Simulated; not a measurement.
# Ba4Hg2, PBE with spin-orbit coupling: a self-consistent calculation at fixed positions

Program: an electronic-structure code (development build), plane waves with its own PAW datasets. The cell is strained, with displaced atoms. It was generated, and needn't be a real material.

## Input

Lengths are in Å, energies in eV and positions fractional. Keys for the starting density, mixing and convergence are left out.

```yaml
crystal:
  lattice:
    - [-2.26649, 2.072161, 7.563449]
    - [4.287115, -0.032002, -0.059133]
    - [-0.064003, 8.387611, -0.045061]
  atoms:
    - { symbol: Ba, position: [0.759627, 0.307187, 0.268469] }
    - { symbol: Ba, position: [0.73042, 0.430386, 0.821593] }
    - { symbol: Ba, position: [0.282977, 0.678481, 0.18196] }
    - { symbol: Ba, position: [0.25278, 0.619835, 0.701227] }
    - { symbol: Hg, position: [0.041617, 0.060443, 0.968049] }
    - { symbol: Hg, position: [0.973869, 0.97423, 0.507137] }
kpoints:
  mp_grid: { grid: [3, 5, 3], shift: [0.0, 0.0, 0.5] }
magnetization:
  noncollinear: true
  spin_orbit: true
scf:
  occupations: { method: fermi_dirac }
hamiltonian:
  pseudopotentials: { kind: paw_fr }
  xc: pbe
basis:
  ecutwfc: 420
```

## Result

- Free energy: -51527.4984 eV per cell, -8587.9164 eV per atom (its zero depends on the PAW datasets)
- Energy extrapolated to zero smearing: -51527.3922 eV per cell
- Valence electrons: 80
- k-points at the start of the run: 23
- Spin: spinor wavefunctions, with every site's spin moment under 0.01 μB

Electrons near each atom are the smooth valence density's integral over a sphere (radii in Å: Ba 1.40, Hg 1.40). The spheres may overlap, only waves up to 11 Å⁻¹ are summed, and the values aren't ionic charges.

| Atom | Electrons |
|---|---|
| Ba 1 | 7.35 |
| Ba 2 | 7.35 |
| Ba 3 | 7.34 |
| Ba 4 | 7.37 |
| Hg 5 | 18.63 |
| Hg 6 | 18.56 |

Long-wave Fourier components of the smooth valence density, as its integral over the cell times exp(-iG·r), in electrons:

| h k l | d, Å | Re | Im |
|---|---|---|---|
| 0 0 1 | 8.103 | 3.28 | 4.17 |
| 1 0 0 | 7.543 | 33.8 | -1.66 |
| 1 0 1 | 6.406 | 0.26 | -1.64 |
| 1 0 -1 | 4.924 | -3.29 | -9.59 |
| 1 -1 0 | 4.153 | 16.3 | 2.43 |
| 0 1 0 | 4.092 | 16.7 | -2.06 |
| 0 0 2 | 4.052 | 13.4 | 2.97 |
| 1 0 2 | 4.029 | 19.1 | 3.05 |
| 1 -1 1 | 3.819 | 0.52 | 7.22 |
| 2 0 1 | 3.816 | 1.20 | -8.74 |
| 2 0 0 | 3.771 | 8.07 | -1.10 |
| 0 1 1 | 3.749 | -3.42 | -7.54 |
| 1 -1 -1 | 3.584 | -2.54 | -6.75 |
| 0 1 -1 | 3.564 | -1.71 | -6.94 |

This state isn't known to be the ground state.
